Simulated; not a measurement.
# Rb2Cu2Np2S6, PBE: a self-consistent calculation at fixed positions

Program: an electronic-structure code (development build), plane waves with its own PAW datasets. The cell matches entry 4303823 of the Crystallography Open Database, at 1.000 times its volume per atom.

## Input

Lengths are in Å, energies in eV and positions fractional. Keys for the starting density, mixing and convergence are left out.

```yaml
crystal:
  lattice:
    - [3.961504, 0.0, 0.0]
    - [1.980752, -7.18487, 0.0]
    - [0.0, 0.0, -10.221463]
  atoms:
    - { symbol: Rb, position: [0.7418, 0.5164, 0.75] }
    - { symbol: Rb, position: [0.2582, 0.4836, 0.25] }
    - { symbol: Cu, position: [0.46517, 0.06966, 0.75] }
    - { symbol: Cu, position: [0.53483, 0.93034, 0.25] }
    - { symbol: Np, position: [0.0, 0.0, 0.0] }
    - { symbol: Np, position: [0.0, 0.0, 0.5] }
    - { symbol: S, position: [0.05873, 0.88254, 0.75] }
    - { symbol: S, position: [0.94127, 0.11746, 0.25] }
    - { symbol: S, position: [0.37895, 0.2421, 0.94161] }
    - { symbol: S, position: [0.62105, 0.7579, 0.44161] }
    - { symbol: S, position: [0.62105, 0.7579, 0.05839] }
    - { symbol: S, position: [0.37895, 0.2421, 0.55839] }
kpoints:
  mp_grid: { grid: [5, 3, 2], shift: [0.5, 0.0, 0.5] }
magnetization:
  spin_polarized: false
scf:
  occupations: { method: fermi_dirac }
  lower_state_search: "off"
hamiltonian:
  pseudopotentials: { kind: paw }
  xc: pbe
basis:
  ecutwfc: 420
```

## Result

- Free energy: -54339.3256 eV per cell, -4528.2771 eV per atom (its zero depends on the PAW datasets)
- Energy extrapolated to zero smearing: -54338.8322 eV per cell
- Valence electrons: 122
- k-points at the start of the run: 8
- Spin: not polarised

Electrons near each atom are the smooth valence density's integral over a sphere (radii in Å: Rb 1.40, Cu 1.40, Np 1.40, S 1.32). The spheres may overlap, only waves up to 11 Å⁻¹ are summed, and the values aren't ionic charges.

| Atom | Electrons |
|---|---|
| Rb 1 | 7.47 |
| Rb 2 | 7.47 |
| Cu 3 | 18.70 |
| Cu 4 | 18.70 |
| Np 5 | 12.12 |
| Np 6 | 12.12 |
| S 7 | 5.47 |
| S 8 | 5.47 |
| S 9 | 5.41 |
| S 10 | 5.41 |
| S 11 | 5.41 |
| S 12 | 5.41 |

Long-wave Fourier components of the smooth valence density, as the integral over the cell of the density times exp(-iG·r), in electrons:

| h k l | d, Å | Re | Im |
|---|---|---|---|
| 0 1 0 | 7.185 | 51.6 | 0.00 |
| 0 1 1 | 5.878 | 13.9 | 0.00 |
| 0 1 -1 | 5.878 | -13.9 | 0.00 |
| 0 0 2 | 5.111 | -21.1 | 0.00 |
| 0 1 2 | 4.165 | -4.71 | 0.00 |
| 0 1 -2 | 4.165 | -4.71 | 0.00 |
| 1 0 0 | 3.819 | -18.3 | 0.00 |
| 1 1 0 | 3.819 | -18.3 | 0.00 |
| 0 2 0 | 3.592 | 33.2 | 0.00 |
| 1 0 1 | 3.578 | 2.47 | 0.00 |
| 1 0 -1 | 3.578 | -2.47 | 0.00 |
| 1 1 1 | 3.578 | -2.47 | 0.00 |
| 1 1 -1 | 3.578 | 2.47 | 0.00 |
| 0 2 1 | 3.389 | 19.5 | 0.00 |

This state isn't known to be the ground state.
